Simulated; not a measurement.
# Sb2PrNi2, PBE +U: a self-consistent calculation at fixed positions

Program: an electronic-structure code (development build), plane waves with its own PAW datasets. The cell matches entry 1538982 of the Crystallography Open Database, at 0.964 times its volume per atom.

## Input

Lengths are in Å, energies in eV and positions fractional. Keys for the starting density, mixing and convergence are left out.

```yaml
crystal:
  lattice:
    - [-2.15712606, 2.15712606, 4.89218605]
    - [2.15712606, -2.15712606, 4.89218605]
    - [2.15712606, 2.15712606, -4.89218605]
  atoms:
    - { symbol: Sb, position: [0.375, 0.375, 0.0] }
    - { symbol: Sb, position: [0.625, 0.625, 0.0] }
    - { symbol: Pr, position: [0.0, 0.0, 0.0], spin: 2.0 }
    - { symbol: Ni, position: [0.75, 0.25, 0.5], spin: -2.0 }
    - { symbol: Ni, position: [0.25, 0.75, 0.5], spin: 2.0 }
kpoints:
  mp_grid: { grid: [5, 5, 6], shift: [0.0, 0.0, 0.5] }
magnetization:
  spin_polarized: true
scf:
  occupations: { method: fermi_dirac, width: 0.0121 }
hamiltonian:
  pseudopotentials: { kind: paw }
  xc: pbe
  hubbard:
    projectors: all-electron-ortho-atomic
    sites:
      - { species: Ni, l: d, u_eff: 3.36 }
      - { species: Pr, l: f, u_eff: 2.13 }
basis:
  ecutwfc: 420
```

## Result

- Free energy: -31581.5484 eV per cell, -6316.3097 eV per atom (its zero depends on the PAW datasets)
- Energy extrapolated to zero smearing: -31581.5480 eV per cell
- Valence electrons: 79
- k-points at the start of the run: 45
- Spin: collinear
- Total spin moment of the cell: about 2.1 μB

Electrons near each atom are the smooth valence density's integral over a sphere (radii in Å: Sb 1.40, Pr 1.40, Ni 1.38). The spheres may overlap, only waves up to 11 Å⁻¹ are summed, and the values aren't ionic charges. The spin moments are the program's own, from other spheres that don't overlap.

| Atom | Electrons | Spin moment, μB |
|---|---|---|
| Sb 1 | 13.61 | -0.01 |
| Sb 2 | 13.61 | -0.01 |
| Pr 3 | 10.50 | 2.05 |
| Ni 4 | 18.00 | -0.01 |
| Ni 5 | 18.00 | -0.01 |

Long-wave Fourier components of the smooth valence density, as the integral over the cell of the density times exp(-iG·r), in electrons:

| h k l | d, Å | Re | Im |
|---|---|---|---|
| 1 1 -1 | 4.892 | -23.2 | 0.00 |
| 0 1 0 | 3.947 | -7.52 | 0.00 |
| 0 1 -1 | 3.947 | -7.52 | 0.00 |
| 1 0 0 | 3.947 | -7.52 | 0.00 |
| 1 0 -1 | 3.947 | -7.52 | 0.00 |
| 0 0 1 | 3.051 | -3.98 | 0.00 |
| 1 -1 0 | 3.051 | -4.01 | 0.00 |
| 1 2 -2 | 2.602 | 15.5 | 0.00 |
| 1 2 -1 | 2.602 | 15.5 | 0.00 |
| 2 1 -2 | 2.602 | 15.5 | 0.00 |
| 2 1 -1 | 2.602 | 15.5 | 0.00 |
| 0 2 -1 | 2.589 | 29.7 | 0.00 |
| 1 1 0 | 2.589 | 29.8 | 0.00 |
| 1 1 -2 | 2.589 | 29.7 | 0.00 |

This state isn't known to be the ground state. An open f shell has many self-consistent states, and a run often ends in a higher one.
